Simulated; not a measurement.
# Cr2Pb4, PBE: a self-consistent calculation at fixed positions

Program: an electronic-structure code (development build), plane waves with its own PAW datasets. The cell matches entry 4031247 of the Crystallography Open Database, at 1.003 times its volume per atom.

## Input

Lengths are in Å, energies in eV and positions fractional. Keys for the starting density, mixing and convergence are left out.

```yaml
crystal:
  lattice:
    - [0.0, 5.685392, 0.0]
    - [7.01165, -2.842696, 0.0]
    - [3.035909, 0.0, -6.480966]
  atoms:
    - { symbol: Cr, position: [0.818, 0.636, 0.631] }
    - { symbol: Cr, position: [0.182, 0.364, 0.369] }
    - { symbol: Pb, position: [0.145, 0.29, 0.895] }
    - { symbol: Pb, position: [0.855, 0.71, 0.105] }
    - { symbol: Pb, position: [0.524, 0.048, 0.743] }
    - { symbol: Pb, position: [0.476, 0.952, 0.257] }
kpoints:
  mp_grid: { grid: [4, 3, 3], shift: [0.5, 0.5, 0.0] }
magnetization:
  spin_polarized: false
scf:
  occupations: { method: fermi_dirac }
  lower_state_search: "off"
hamiltonian:
  pseudopotentials: { kind: paw }
  xc: pbe
basis:
  ecutwfc: 420
```

## Result

- Free energy: -54368.8543 eV per cell, -9061.4757 eV per atom (its zero depends on the PAW datasets)
- Energy extrapolated to zero smearing: -54368.4035 eV per cell
- Valence electrons: 84
- k-points at the start of the run: 18
- Spin: not polarised

Electrons near each atom are the smooth valence density's integral over a sphere (radii in Å: Cr 1.40, Pb 1.40). The spheres may overlap, only waves up to 11 Å⁻¹ are summed, and the values aren't ionic charges.

| Atom | Electrons |
|---|---|
| Cr 1 | 12.53 |
| Cr 2 | 12.53 |
| Pb 3 | 11.84 |
| Pb 4 | 11.84 |
| Pb 5 | 11.83 |
| Pb 6 | 11.83 |

Long-wave Fourier components of the smooth valence density, as its integral over the cell times exp(-iG·r), in electrons:

| h k l | d, Å | Re | Im |
|---|---|---|---|
| 0 0 1 | 6.481 | 0.68 | 0.00 |
| 0 1 0 | 6.349 | 0.23 | 0.00 |
| 0 1 1 | 5.977 | 12.6 | 0.00 |
| 1 0 0 | 5.189 | 1.63 | 0.00 |
| 1 -1 0 | 5.189 | 1.63 | 0.00 |
| 1 0 1 | 4.444 | -3.95 | 0.00 |
| 1 -1 -1 | 4.444 | -3.95 | 0.00 |
| 0 1 -1 | 3.801 | 0.47 | 0.00 |
| 1 0 -1 | 3.746 | 11.6 | 0.00 |
| 1 -1 1 | 3.746 | 11.6 | 0.00 |
| 0 1 2 | 3.562 | 14.6 | 0.00 |
| 1 1 1 | 3.544 | 2.38 | 0.00 |
| 1 -2 -1 | 3.544 | 2.38 | 0.00 |
| 0 2 1 | 3.497 | 8.71 | 0.00 |

This state isn't known to be the ground state.
